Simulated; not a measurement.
# Er3, PBE: a self-consistent calculation at fixed positions

Program: an electronic-structure code (development build), plane waves with its own PAW datasets. The cell is a crystal's, with a point defect. It was generated, and needn't be a real material.

## Input

Lengths are in Å, energies in eV and positions fractional. Keys for the starting density, mixing and convergence are left out.

```yaml
crystal:
  lattice:
    - [5.216237, 2.999123, -1.8e-05]
    - [-1.740949, 3.002939, -0.003582]
    - [0.002798, -0.004879, 5.45259]
  atoms:
    - { symbol: Er, position: [0.174802, 0.502512, 0.249508] }
    - { symbol: Er, position: [0.650083, 0.972154, 0.250245] }
    - { symbol: Er, position: [0.326548, 0.950515, 0.771094] }
kpoints:
  mp_grid: { grid: [3, 5, 4], shift: [0.0, 0.0, 0.5] }
magnetization:
  spin_polarized: false
scf:
  occupations: { method: fermi_dirac }
  lower_state_search: "off"
hamiltonian:
  pseudopotentials: { kind: paw }
  xc: pbe
basis:
  ecutwfc: 420
```

## Result

- Free energy: -36257.0549 eV per cell, -12085.6850 eV per atom (its zero depends on the PAW datasets)
- Energy extrapolated to zero smearing: -36256.2460 eV per cell
- Valence electrons: 66
- k-points at the start of the run: 30
- Spin: not polarised

Electrons near each atom are the smooth valence density's integral over a sphere (radii in Å: Er 1.40). The spheres may overlap, only waves up to 11 Å⁻¹ are summed, and the values aren't ionic charges.

| Atom | Electrons |
|---|---|
| Er 1 | 20.09 |
| Er 2 | 20.01 |
| Er 3 | 20.05 |

Long-wave Fourier components of the smooth valence density, as its integral over the cell times exp(-iG·r), in electrons:

| h k l | d, Å | Re | Im |
|---|---|---|---|
| 1 0 0 | 6.017 | -11.6 | -18.8 |
| 0 0 1 | 5.453 | 2.56 | -19.1 |
| 1 0 -1 | 4.040 | -14.4 | 3.38 |
| 1 0 1 | 4.040 | 12.4 | -7.53 |
| 0 1 0 | 3.471 | 14.7 | 7.80 |
| 1 -1 0 | 3.011 | -23.5 | 15.6 |
| 2 0 0 | 3.009 | -21.4 | -13.4 |
| 1 1 0 | 3.002 | -19.2 | 8.70 |
| 0 1 -1 | 2.931 | 3.32 | -13.0 |
| 0 1 1 | 2.925 | 0.14 | 14.1 |
| 0 0 2 | 2.726 | -40.5 | 3.50 |
| 1 -1 1 | 2.638 | 31.8 | 1.46 |
| 2 0 -1 | 2.634 | 33.4 | -2.88 |
| 2 0 1 | 2.634 | -35.4 | 5.76 |

This state isn't known to be the ground state.
